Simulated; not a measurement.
# O2S2Pr2Cu2, LDA: a self-consistent calculation at fixed positions

Program: an electronic-structure code (development build), plane waves with its own PAW datasets. The cell is strained, with displaced atoms. It was generated, and needn't be a real material.

## Input

Lengths are in Å, energies in eV and positions fractional. Keys for the starting density, mixing and convergence are left out.

```yaml
crystal:
  lattice:
    - [3.867479, 0.023745, 0.019722]
    - [0.023745, 3.872821, 0.046153]
    - [0.042226, 0.098816, 8.48507]
  atoms:
    - { symbol: O, position: [0.789252, 0.239962, 0.991828] }
    - { symbol: O, position: [0.261613, 0.755886, 0.993161] }
    - { symbol: S, position: [0.272886, 0.255105, 0.66347] }
    - { symbol: S, position: [0.720882, 0.745742, 0.326371] }
    - { symbol: Pr, position: [0.22502, 0.256399, 0.15083] }
    - { symbol: Pr, position: [0.77472, 0.742764, 0.851096] }
    - { symbol: Cu, position: [0.765101, 0.279619, 0.511526] }
    - { symbol: Cu, position: [0.256292, 0.747376, 0.513283] }
kpoints:
  mp_grid: { grid: [5, 5, 2], shift: [0.0, 0.5, 0.5] }
magnetization:
  spin_polarized: false
scf:
  occupations: { method: fermi_dirac }
  lower_state_search: "off"
hamiltonian:
  pseudopotentials: { kind: paw }
  xc: lda
basis:
  ecutwfc: 420
```

## Result

- Free energy: -29475.2518 eV per cell, -3684.4065 eV per atom (its zero depends on the PAW datasets)
- Energy extrapolated to zero smearing: -29474.8083 eV per cell
- Valence electrons: 88
- k-points at the start of the run: 25
- Spin: not polarised

Electrons near each atom are the smooth valence density's integral over a sphere (radii in Å: O 0.95, S 1.32, Pr 1.40, Cu 1.40). The spheres may overlap, only waves up to 11 Å⁻¹ are summed, and the values aren't ionic charges.

| Atom | Electrons |
|---|---|
| O 1 | 5.71 |
| O 2 | 5.69 |
| S 3 | 5.48 |
| S 4 | 5.37 |
| Pr 5 | 10.53 |
| Pr 6 | 10.56 |
| Cu 7 | 18.75 |
| Cu 8 | 18.76 |

Long-wave Fourier components of the smooth valence density, as its integral over the cell times exp(-iG·r), in electrons:

| h k l | d, Å | Re | Im |
|---|---|---|---|
| 0 0 1 | 8.483 | -16.6 | 3.14 |
| 0 0 2 | 4.242 | 33.8 | -4.31 |
| 0 1 0 | 3.872 | -3.60 | 0.31 |
| 1 0 0 | 3.867 | 2.92 | -0.20 |
| 0 1 1 | 3.554 | -2.12 | -0.25 |
| 1 0 1 | 3.532 | -3.35 | 0.37 |
| 1 0 -1 | 3.506 | 6.85 | -0.08 |
| 0 1 -1 | 3.491 | 8.78 | 0.24 |
| 0 1 2 | 2.894 | -16.1 | 0.52 |
| 1 0 2 | 2.872 | -12.9 | -0.35 |
| 1 0 -2 | 2.844 | 15.6 | -0.20 |
| 0 0 3 | 2.828 | -24.1 | 8.47 |
| 0 1 -2 | 2.827 | 11.2 | -0.39 |
| 1 1 0 | 2.753 | 21.6 | -5.56 |

This state isn't known to be the ground state.
